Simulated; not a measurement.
# PdDy2Si4Sn6, r2SCAN: a self-consistent calculation at fixed positions

Program: an electronic-structure code (development build), plane waves with its own PAW datasets. The cell is a known structure type with other elements put in, then strained and with its atoms displaced. It was generated, and needn't be a real material.

## Input

Lengths are in Å, energies in eV and positions fractional. Keys for the starting density, mixing and convergence are left out.

```yaml
crystal:
  lattice:
    - [4.531604, 0.080629, 0.048163]
    - [-2.195975, 3.961005, -0.011195]
    - [-2.049849, 1.352985, 18.042166]
  atoms:
    - { symbol: Pd, position: [0.026671, 0.976604, 0.013154] }
    - { symbol: Dy, position: [0.433094, 0.610857, 0.305371] }
    - { symbol: Dy, position: [0.582654, 0.46415, 0.701287] }
    - { symbol: Si, position: [0.102564, 0.814, 0.397478] }
    - { symbol: Si, position: [0.866761, 0.138438, 0.583701] }
    - { symbol: Si, position: [0.764587, 0.302554, 0.204338] }
    - { symbol: Si, position: [0.277543, 0.693899, 0.805812] }
    - { symbol: Sn, position: [0.659014, 0.306405, 0.053633] }
    - { symbol: Sn, position: [0.33497, 0.699135, 0.953117] }
    - { symbol: Sn, position: [0.062563, 0.005797, 0.156607] }
    - { symbol: Sn, position: [0.961938, 0.032328, 0.848637] }
    - { symbol: Sn, position: [0.83053, 0.204167, 0.441513] }
    - { symbol: Sn, position: [0.203895, 0.787316, 0.568503] }
kpoints:
  mp_grid: { grid: [5, 5, 1], shift: [0.5, 0.5, 0.5] }
magnetization:
  spin_polarized: false
scf:
  occupations: { method: fermi_dirac }
  lower_state_search: standard
hamiltonian:
  pseudopotentials: { kind: paw }
  xc: r2scan
basis:
  ecutwfc: 500
```

## Result

- Free energy: -67001.2243 eV per cell, -5153.9403 eV per atom (its zero depends on the PAW datasets)
- Energy extrapolated to zero smearing: -67000.8369 eV per cell
- Valence electrons: 158
- k-points at the start of the run: 13
- Spin: not polarised

Electrons near each atom are the smooth valence density's integral over a sphere (radii in Å: Pd 1.40, Dy 1.40, Si 1.40, Sn 1.40). The spheres may overlap, only waves up to 11 Å⁻¹ are summed, and the values aren't ionic charges.

| Atom | Electrons |
|---|---|
| Pd 1 | 17.51 |
| Dy 2 | 17.77 |
| Dy 3 | 17.74 |
| Si 4 | 3.25 |
| Si 5 | 3.33 |
| Si 6 | 3.24 |
| Si 7 | 3.26 |
| Sn 8 | 12.33 |
| Sn 9 | 12.29 |
| Sn 10 | 12.31 |
| Sn 11 | 12.25 |
| Sn 12 | 12.33 |
| Sn 13 | 12.31 |

Long-wave Fourier components of the smooth valence density, as its integral over the cell times exp(-iG·r), in electrons:

| h k l | d, Å | Re | Im |
|---|---|---|---|
| 0 0 1 | 18.059 | 17.5 | -1.69 |
| 0 0 2 | 9.029 | 14.2 | -2.60 |
| 0 0 3 | 6.019 | 22.6 | -4.01 |
| 0 0 4 | 4.515 | 10.4 | -5.89 |
| 1 0 0 | 3.997 | 6.17 | -3.24 |
| 0 1 0 | 3.987 | 6.91 | 6.59 |
| 0 1 1 | 3.960 | 18.7 | -5.61 |
| 1 0 -1 | 3.946 | 16.9 | -1.91 |
| 1 -1 -1 | 3.869 | 8.09 | -9.74 |
| 1 0 1 | 3.860 | 9.94 | -4.81 |
| 1 -1 0 | 3.852 | 16.4 | 1.94 |
| 0 1 -1 | 3.829 | 21.0 | 2.91 |
| 0 1 2 | 3.759 | 18.4 | -3.12 |
| 1 0 -2 | 3.728 | 21.9 | -1.80 |

This state isn't known to be the ground state.
